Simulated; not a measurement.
# TbO2Ni, r2SCAN: a self-consistent calculation at fixed positions

Program: an electronic-structure code (development build), plane waves with its own PAW datasets. The cell is a known structure type with other elements put in, at an estimated volume. It was generated, and needn't be a real material.

## Input

Lengths are in Å, energies in eV and positions fractional. Keys for the starting density, mixing and convergence are left out.

```yaml
crystal:
  lattice:
    - [3.925731, 0.0, 0.0]
    - [0.0, 3.925731, 0.0]
    - [0.0, 0.0, 3.285126]
  atoms:
    - { symbol: Tb, position: [0.5, 0.5, 0.5] }
    - { symbol: O, position: [0.5, 0.0, 0.0] }
    - { symbol: O, position: [0.0, 0.5, 0.0] }
    - { symbol: Ni, position: [0.0, 0.0, 0.0] }
kpoints:
  mp_grid: { grid: [5, 5, 6], shift: [0.5, 0.5, 0.5] }
magnetization:
  spin_polarized: false
scf:
  occupations: { method: fermi_dirac }
  lower_state_search: standard
hamiltonian:
  pseudopotentials: { kind: paw }
  xc: r2scan
basis:
  ecutwfc: 500
```

## Result

- Free energy: -16937.8440 eV per cell, -4234.4610 eV per atom (its zero depends on the PAW datasets)
- Energy extrapolated to zero smearing: -16937.7727 eV per cell
- Valence electrons: 49
- k-points at the start of the run: 75 (the crystal's symmetry wasn't imposed)
- Spin: not polarised

Electrons near each atom are the smooth valence density's integral over a sphere (radii in Å: Tb 1.40, O 0.95, Ni 1.38). The spheres may overlap, only waves up to 11 Å⁻¹ are summed, and the values aren't ionic charges.

| Atom | Electrons |
|---|---|
| Tb 1 | 16.73 |
| O 2 | 5.71 |
| O 3 | 5.72 |
| Ni 4 | 18.06 |

Long-wave Fourier components of the smooth valence density, as its integral over the cell times exp(-iG·r), in electrons:

| h k l | d, Å | Re | Im |
|---|---|---|---|
| 0 1 0 | 3.926 | 1.34 | 0.00 |
| 1 0 0 | 3.926 | 1.34 | 0.00 |
| 0 0 1 | 3.285 | 11.2 | 0.00 |
| 1 1 0 | 2.776 | 15.5 | 0.00 |
| 1 -1 0 | 2.776 | 15.5 | 0.00 |
| 0 1 1 | 2.519 | 22.3 | 0.00 |
| 0 1 -1 | 2.519 | 22.3 | 0.00 |
| 1 0 1 | 2.519 | 22.3 | 0.00 |
| 1 0 -1 | 2.519 | 22.3 | 0.00 |
| 1 1 1 | 2.120 | -3.84 | 0.00 |
| 1 1 -1 | 2.120 | -3.84 | 0.00 |
| 1 -1 1 | 2.120 | -3.84 | 0.00 |
| 1 -1 -1 | 2.120 | -3.84 | 0.00 |
| 0 2 0 | 1.963 | 23.9 | 0.00 |

This state isn't known to be the ground state.
